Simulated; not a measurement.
# Ba2CaOsAu6, PBE: a self-consistent calculation at fixed positions

Program: an electronic-structure code (development build), plane waves with its own PAW datasets. The cell is a known structure type with other elements put in, at an estimated volume. It was generated, and needn't be a real material.

## Input

Lengths are in Å, energies in eV and positions fractional. Keys for the starting density, mixing and convergence are left out.

```yaml
crystal:
  lattice:
    - [0.0, 4.741468, 4.741468]
    - [4.741468, 0.0, 4.741468]
    - [4.741468, 4.741468, 0.0]
  atoms:
    - { symbol: Ba, position: [0.25, 0.25, 0.25] }
    - { symbol: Ba, position: [0.75, 0.75, 0.75] }
    - { symbol: Ca, position: [0.5, 0.5, 0.5] }
    - { symbol: Os, position: [0.0, 0.0, 0.0] }
    - { symbol: Au, position: [0.767, 0.233, 0.233] }
    - { symbol: Au, position: [0.233, 0.767, 0.233] }
    - { symbol: Au, position: [0.233, 0.767, 0.767] }
    - { symbol: Au, position: [0.767, 0.233, 0.767] }
    - { symbol: Au, position: [0.233, 0.233, 0.767] }
    - { symbol: Au, position: [0.767, 0.767, 0.233] }
kpoints:
  mp_grid: { grid: [4, 4, 4], shift: [0.0, 0.0, 0.0] }
magnetization:
  spin_polarized: false
scf:
  occupations: { method: fermi_dirac, width: 0.0964 }
  lower_state_search: "off"
hamiltonian:
  pseudopotentials: { kind: paw }
  xc: pbe
basis:
  ecutwfc: 420
```

## Result

- Free energy: -103987.0566 eV per cell, -10398.7057 eV per atom (its zero depends on the PAW datasets)
- Energy extrapolated to zero smearing: -103987.0345 eV per cell
- Valence electrons: 160
- k-points at the start of the run: 8
- Spin: not polarised

Electrons near each atom are the smooth valence density's integral over a sphere (radii in Å: Ba 1.40, Ca 1.40, Os 1.40, Au 1.40). The spheres may overlap, only waves up to 11 Å⁻¹ are summed, and the values aren't ionic charges.

| Atom | Electrons |
|---|---|
| Ba 1 | 7.41 |
| Ba 2 | 7.41 |
| Ca 3 | 9.28 |
| Os 4 | 16.92 |
| Au 5 | 18.30 |
| Au 6 | 18.30 |
| Au 7 | 18.30 |
| Au 8 | 18.30 |
| Au 9 | 18.30 |
| Au 10 | 18.30 |

Long-wave Fourier components of the smooth valence density, as its integral over the cell times exp(-iG·r), in electrons:

| h k l | d, Å | Re | Im |
|---|---|---|---|
| 0 0 1 | 5.475 | 15.6 | 0.00 |
| 0 1 0 | 5.475 | 15.6 | 0.00 |
| 1 0 0 | 5.475 | 15.6 | 0.00 |
| 1 1 1 | 5.475 | 15.6 | 0.00 |
| 0 1 1 | 4.742 | 39.5 | 0.00 |
| 1 0 1 | 4.742 | 39.5 | 0.00 |
| 1 1 0 | 4.742 | 39.5 | 0.00 |
| 0 1 -1 | 3.353 | -0.06 | 0.00 |
| 1 0 -1 | 3.353 | -0.06 | 0.00 |
| 1 1 2 | 3.353 | -0.06 | 0.00 |
| 1 2 1 | 3.353 | -0.06 | 0.00 |
| 1 -1 0 | 3.353 | -0.06 | 0.00 |
| 2 1 1 | 3.353 | -0.06 | 0.00 |
| 0 1 2 | 2.859 | 1.00 | 0.00 |

This state isn't known to be the ground state.
